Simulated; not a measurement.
# Rh4BaP2, PBE: a self-consistent calculation at fixed positions

Program: an electronic-structure code (development build), plane waves with its own PAW datasets. The cell is a known structure type with other elements put in, at an estimated volume. It was generated, and needn't be a real material.

## Input

Lengths are in Å, energies in eV and positions fractional. Keys for the starting density, mixing and convergence are left out.

```yaml
crystal:
  lattice:
    - [2.060552, 3.568979, 0.0]
    - [-2.060552, 3.568979, 0.0]
    - [0.0, -2.379319, 7.940794]
  atoms:
    - { symbol: Rh, position: [0.1438, 0.1438, 0.4314] }
    - { symbol: Rh, position: [0.8562, 0.8562, 0.5686] }
    - { symbol: Rh, position: [0.4423, 0.4423, 0.3269] }
    - { symbol: Rh, position: [0.5577, 0.5577, 0.6731] }
    - { symbol: Ba, position: [0.0, 0.0, 0.0] }
    - { symbol: P, position: [0.2436, 0.2436, 0.7308] }
    - { symbol: P, position: [0.7564, 0.7564, 0.2692] }
kpoints:
  mp_grid: { grid: [5, 5, 3], shift: [0.5, 0.5, 0.5] }
magnetization:
  spin_polarized: false
scf:
  occupations: { method: fermi_dirac }
  lower_state_search: "off"
hamiltonian:
  pseudopotentials: { kind: paw }
  xc: pbe
basis:
  ecutwfc: 420
```

## Result

- Free energy: -33075.6862 eV per cell, -4725.0980 eV per atom (its zero depends on the PAW datasets)
- Energy extrapolated to zero smearing: -33075.6162 eV per cell
- Valence electrons: 88
- k-points at the start of the run: 24
- Spin: not polarised

Electrons near each atom are the smooth valence density's integral over a sphere (radii in Å: Rh 1.40, Ba 1.40, P 1.39). The spheres may overlap, only waves up to 11 Å⁻¹ are summed, and the values aren't ionic charges.

| Atom | Electrons |
|---|---|
| Rh 1 | 16.70 |
| Rh 2 | 16.70 |
| Rh 3 | 16.64 |
| Rh 4 | 16.64 |
| Ba 5 | 7.46 |
| P 6 | 4.95 |
| P 7 | 4.95 |

Long-wave Fourier components of the smooth valence density, as its integral over the cell times exp(-iG·r), in electrons:

| h k l | d, Å | Re | Im |
|---|---|---|---|
| 0 0 1 | 7.941 | -36.1 | 0.00 |
| 0 0 2 | 3.970 | 1.79 | 0.00 |
| 1 0 0 | 3.530 | -3.01 | 0.00 |
| 1 1 -1 | 3.530 | -3.01 | 0.00 |
| 0 1 0 | 3.530 | -3.01 | 0.00 |
| 1 0 -1 | 3.419 | 11.9 | 0.00 |
| 1 1 0 | 3.419 | 11.9 | 0.00 |
| 0 1 -1 | 3.419 | 11.9 | 0.00 |
| 0 1 1 | 3.061 | -9.66 | 0.00 |
| 1 0 1 | 3.061 | -9.66 | 0.00 |
| 1 1 -2 | 3.061 | -9.65 | 0.00 |
| 1 0 -2 | 2.856 | 4.72 | 0.00 |
| 1 1 1 | 2.856 | 4.71 | 0.00 |
| 0 1 -2 | 2.856 | 4.72 | 0.00 |

This state isn't known to be the ground state.
